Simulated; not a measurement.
# Te, r2SCAN: a self-consistent calculation at fixed positions

Program: an electronic-structure code (development build), plane waves with its own PAW datasets. The system is an isolated atom, molecule or cluster in a periodic box.

## Input

Lengths are in Å, energies in eV and positions fractional. Keys for the starting density, mixing and convergence are left out.

```yaml
crystal:
  lattice:
    - [8.664478, 0.0, 0.0]
    - [0.0, 11.33055, 0.0]
    - [0.0, 0.0, 10.916799]
  atoms:
    - { symbol: Te, position: [0.815825, 0.470245, 0.698096] }
kpoints:
  mp_grid: { grid: [1, 1, 1], shift: [0.0, 0.0, 0.0] }
magnetization:
  spin_polarized: false
scf:
  occupations: { method: fermi_dirac }
  lower_state_search: "off"
hamiltonian:
  pseudopotentials: { kind: paw }
  xc: r2scan
basis:
  ecutwfc: 500
```

## Result

- Free energy: -6991.7643 eV per cell, -6991.7643 eV per atom (its zero depends on the PAW datasets)
- Energy extrapolated to zero smearing: -6991.5733 eV per cell
- Valence electrons: 16
- k-points at the start of the run: 1
- Spin: not polarised

Electrons near each atom are the smooth valence density's integral over a sphere (radii in Å: Te 1.40). The spheres may overlap, only waves up to 11 Å⁻¹ are summed, and the values aren't ionic charges.

| Atom | Electrons |
|---|---|
| Te 1 | 13.81 |

Long-wave Fourier components of the smooth valence density, as its integral over the cell times exp(-iG·r), in electrons:

| h k l | d, Å | Re | Im |
|---|---|---|---|
| 0 1 0 | 11.331 | -15.0 | -2.84 |
| 0 0 1 | 10.917 | -4.87 | 14.4 |
| 1 0 0 | 8.665 | 5.94 | 13.5 |
| 0 1 1 | 7.862 | 7.13 | -12.7 |
| 0 1 -1 | 7.862 | 2.02 | 14.4 |
| 1 1 0 | 6.883 | -3.18 | -13.8 |
| 1 -1 0 | 6.883 | -7.99 | -11.7 |
| 1 0 1 | 6.787 | -14.0 | 1.23 |
| 1 0 -1 | 6.787 | 10.4 | -9.50 |
| 1 1 1 | 5.822 | 13.4 | 1.34 |
| 1 1 -1 | 5.822 | -11.5 | 7.09 |
| 1 -1 1 | 5.822 | 13.0 | -3.66 |
| 1 -1 -1 | 5.822 | -8.11 | 10.8 |
| 0 2 0 | 5.665 | 12.5 | 4.89 |

This state isn't known to be the ground state.
